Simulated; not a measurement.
# Ba2BiYO6, PBE with spin-orbit coupling: a self-consistent calculation at fixed positions

Program: an electronic-structure code (development build), plane waves with its own PAW datasets. The cell is strained, with displaced atoms. It was generated, and needn't be a real material.

## Input

Lengths are in Å, energies in eV and positions fractional. Keys for the starting density, mixing and convergence are left out.

```yaml
crystal:
  lattice:
    - [-0.018738, 4.367206, 4.40682]
    - [4.286421, 0.003616, 4.384465]
    - [4.295572, 4.354002, -0.005534]
  atoms:
    - { symbol: Ba, position: [0.228036, 0.300929, 0.250059] }
    - { symbol: Ba, position: [0.773074, 0.742525, 0.756169] }
    - { symbol: Bi, position: [0.036309, 0.009692, 0.987865] }
    - { symbol: "Y", position: [0.516414, 0.476174, 0.502116] }
    - { symbol: O, position: [0.778709, 0.224641, 0.25729] }
    - { symbol: O, position: [0.258057, 0.765213, 0.210195] }
    - { symbol: O, position: [0.243682, 0.747341, 0.820294] }
    - { symbol: O, position: [0.772833, 0.24053, 0.773924] }
    - { symbol: O, position: [0.23618, 0.253653, 0.800203] }
    - { symbol: O, position: [0.77024, 0.73176, 0.257248] }
kpoints:
  mp_grid: { grid: [4, 4, 4], shift: [0.5, 0.5, 0.0] }
magnetization:
  noncollinear: true
  spin_orbit: true
scf:
  occupations: { method: fermi_dirac }
hamiltonian:
  pseudopotentials: { kind: paw_fr }
  xc: pbe
basis:
  ecutwfc: 420
```

## Result

- Free energy: -31607.9342 eV per cell, -3160.7934 eV per atom (its zero depends on the PAW datasets)
- Energy extrapolated to zero smearing: -31607.9342 eV per cell
- Valence electrons: 82
- k-points at the start of the run: 32
- Spin: spinor wavefunctions, with every site's spin moment under 0.01 μB

Electrons near each atom are the smooth valence density's integral over a sphere (radii in Å: Ba 1.40, Bi 1.40, Y 1.40, O 0.95). The spheres may overlap, only waves up to 11 Å⁻¹ are summed, and the values aren't ionic charges.

| Atom | Electrons |
|---|---|
| Ba 1 | 7.36 |
| Ba 2 | 7.32 |
| Bi 3 | 13.69 |
| Y 4 | 9.03 |
| O 5 | 5.69 |
| O 6 | 5.73 |
| O 7 | 5.76 |
| O 8 | 5.65 |
| O 9 | 5.74 |
| O 10 | 5.60 |

Long-wave Fourier components of the smooth valence density, as the integral over the cell of the density times exp(-iG·r), in electrons:

| h k l | d, Å | Re | Im |
|---|---|---|---|
| 1 0 0 | 5.046 | 7.87 | -1.81 |
| 0 0 1 | 5.026 | 9.40 | 0.14 |
| 1 1 1 | 5.017 | 5.93 | -2.92 |
| 0 1 0 | 5.012 | 1.96 | -1.46 |
| 1 1 0 | 4.398 | 16.7 | -2.39 |
| 1 0 1 | 4.359 | 16.7 | -7.16 |
| 0 1 1 | 4.300 | 17.5 | 3.41 |
| 2 1 1 | 3.102 | 10.5 | -4.59 |
| 0 1 -1 | 3.090 | 11.1 | 0.48 |
| 1 0 -1 | 3.085 | 11.6 | -7.12 |
| 1 2 1 | 3.065 | 10.8 | -1.71 |
| 1 -1 0 | 3.065 | 10.7 | -0.21 |
| 1 1 2 | 3.058 | 12.4 | -1.13 |
| 2 1 0 | 2.653 | 1.04 | -3.13 |

This state isn't known to be the ground state.
